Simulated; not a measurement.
# Fe4C4O12, PBE +U: a self-consistent calculation at fixed positions

Program: an electronic-structure code (development build), plane waves with its own PAW datasets. The cell matches entry 9015167 of the Crystallography Open Database, at 1.028 times its volume per atom.

## Input

Lengths are in Å, energies in eV and positions fractional. Keys for the starting density, mixing and convergence are left out.

```yaml
crystal:
  lattice:
    - [4.56055709, 2.63303294, 9.0625808]
    - [-2.28027854, 1.31651647, 4.5312904]
    - [0.0, -2.63304303, 4.5312904]
  atoms:
    - { symbol: Fe, position: [0.0, 0.0, 0.0], spin: 4.0 }
    - { symbol: Fe, position: [0.5, 0.0, 0.0], spin: 4.0 }
    - { symbol: Fe, position: [0.25, 0.5, 0.5], spin: -4.0 }
    - { symbol: Fe, position: [0.75, 0.5, 0.5], spin: -4.0 }
    - { symbol: C, position: [0.125, 0.25, 0.25] }
    - { symbol: C, position: [0.625, 0.25, 0.25] }
    - { symbol: C, position: [0.375, 0.75, 0.75] }
    - { symbol: C, position: [0.875, 0.75, 0.75] }
    - { symbol: O, position: [0.26395, 0.9721, 0.25] }
    - { symbol: O, position: [0.76395, 0.9721, 0.25] }
    - { symbol: O, position: [0.125, 0.5279, 0.9721] }
    - { symbol: O, position: [0.625, 0.5279, 0.9721] }
    - { symbol: O, position: [0.48605, 0.25, 0.5279] }
    - { symbol: O, position: [0.98605, 0.25, 0.5279] }
    - { symbol: O, position: [0.23605, 0.0279, 0.75] }
    - { symbol: O, position: [0.73605, 0.0279, 0.75] }
    - { symbol: O, position: [0.375, 0.4721, 0.0279] }
    - { symbol: O, position: [0.875, 0.4721, 0.0279] }
    - { symbol: O, position: [0.01395, 0.75, 0.4721] }
    - { symbol: O, position: [0.51395, 0.75, 0.4721] }
kpoints:
  mp_grid: { grid: [3, 5, 5], shift: [0.0, 0.5, 0.5] }
magnetization:
  spin_polarized: true
scf:
  occupations: { method: fermi_dirac }
hamiltonian:
  pseudopotentials: { kind: paw }
  xc: pbe
  hubbard:
    projectors: all-electron-ortho-atomic
    sites: [{ species: Fe, l: d, u_eff: 5.81 }]
basis:
  ecutwfc: 420
```

## Result

- Free energy: -25721.1656 eV per cell, -1286.0583 eV per atom (its zero depends on the PAW datasets)
- Energy extrapolated to zero smearing: -25721.1656 eV per cell
- Valence electrons: 152
- k-points at the start of the run: 38
- Spin: collinear
- Total spin moment of the cell: about 0.0 μB

Electrons near each atom are the smooth valence density's integral over a sphere (radii in Å: Fe 1.40, C 1.06, O 0.95). The spheres may overlap, only waves up to 11 Å⁻¹ are summed, and the values aren't ionic charges. The spin moments are the program's own, from other spheres that don't overlap.

| Atom | Electrons | Spin moment, μB |
|---|---|---|
| Fe 1 | 15.97 | 3.37 |
| Fe 2 | 15.97 | 3.37 |
| Fe 3 | 15.97 | -3.37 |
| Fe 4 | 15.97 | -3.37 |
| C 5 | 6.22 | 0.00 |
| C 6 | 6.22 | 0.00 |
| C 7 | 6.22 | 0.00 |
| C 8 | 6.22 | 0.00 |
| O 9 | 6.09 | 0.00 |
| O 10 | 6.09 | 0.00 |
| O 11 | 6.09 | 0.00 |
| O 12 | 6.09 | 0.00 |
| O 13 | 6.09 | 0.00 |
| O 14 | 6.09 | 0.00 |
| O 15 | 6.09 | 0.00 |
| O 16 | 6.09 | 0.00 |
| O 17 | 6.09 | 0.00 |
| O 18 | 6.09 | 0.00 |
| O 19 | 6.09 | 0.00 |
| O 20 | 6.09 | 0.00 |

Long-wave Fourier components of the smooth valence density, as its integral over the cell times exp(-iG·r), in electrons:

| h k l | d, Å | Re | Im |
|---|---|---|---|
| 0 0 1 | 3.793 | -0.06 | 0.00 |
| 0 1 0 | 3.793 | 0.06 | 0.00 |
| 0 1 1 | 3.415 | 26.6 | 0.00 |
| 2 0 1 | 3.415 | 26.7 | 0.00 |
| 2 1 0 | 3.415 | 26.7 | 0.00 |
| 2 1 2 | 2.576 | 58.6 | 0.00 |
| 4 1 1 | 2.576 | 58.7 | 0.00 |
| 2 2 1 | 2.576 | 58.6 | 0.00 |
| 2 0 -1 | 2.280 | 24.7 | 0.00 |
| 0 1 -1 | 2.280 | 24.9 | 0.00 |
| 2 -1 0 | 2.280 | 24.7 | 0.00 |
| 4 2 2 | 2.266 | -10.4 | 0.00 |
| 4 1 2 | 2.240 | -0.40 | 0.00 |
| 4 2 1 | 2.240 | 0.40 | 0.00 |

This state isn't known to be the ground state.
